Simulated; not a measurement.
# Na, PBE: a self-consistent calculation at fixed positions

Program: an electronic-structure code (development build), plane waves with its own PAW datasets. The cell is a known structure type with other elements put in, then strained and with its atoms displaced. It was generated, and needn't be a real material.

## Input

Lengths are in Å, energies in eV and positions fractional. Keys for the starting density, mixing and convergence are left out.

```yaml
crystal:
  lattice:
    - [-0.000194, 2.138575, 2.137838]
    - [2.140281, -3.0e-06, 2.137646]
    - [2.138729, 2.136832, 0.001549]
  atoms:
    - { symbol: Na, position: [0.989312, 0.941569, 0.139744] }
kpoints:
  mp_grid: { grid: [7, 7, 7], shift: [0.0, 0.0, 0.5] }
magnetization:
  spin_polarized: false
scf:
  occupations: { method: fermi_dirac }
  lower_state_search: "off"
hamiltonian:
  pseudopotentials: { kind: paw }
  xc: pbe
basis:
  ecutwfc: 420
```

## Result

- Free energy: -1485.8940 eV per cell, -1485.8940 eV per atom (its zero depends on the PAW datasets)
- Energy extrapolated to zero smearing: -1485.8895 eV per cell
- Valence electrons: 9
- k-points at the start of the run: 172
- Spin: not polarised

Electrons near each atom are the smooth valence density's integral over a sphere (radii in Å: Na 1.40). The spheres may overlap, only waves up to 11 Å⁻¹ are summed, and the values aren't ionic charges.

| Atom | Electrons |
|---|---|
| Na 1 | 8.46 |

Long-wave Fourier components of the smooth valence density, as its integral over the cell times exp(-iG·r), in electrons:

| h k l | d, Å | Re | Im |
|---|---|---|---|
| 1 0 0 | 2.470 | 6.04 | 0.41 |
| 0 1 0 | 2.469 | 5.64 | 2.17 |
| 1 1 1 | 2.469 | 5.46 | -2.60 |
| 0 0 1 | 2.467 | 3.86 | -4.65 |
| 0 1 1 | 2.140 | 4.87 | -2.73 |
| 1 0 1 | 2.138 | 3.84 | -4.04 |
| 1 1 0 | 2.137 | 5.06 | 2.34 |
| 1 -1 0 | 1.513 | 3.85 | -1.19 |
| 1 2 1 | 1.512 | 4.02 | -0.31 |
| 2 1 1 | 1.512 | 3.75 | -1.48 |
| 1 1 2 | 1.512 | 0.99 | -3.90 |
| 1 0 -1 | 1.512 | 2.36 | 3.27 |
| 0 1 -1 | 1.511 | 1.29 | 3.81 |
| 0 2 1 | 1.290 | 3.13 | -0.45 |

This state isn't known to be the ground state.
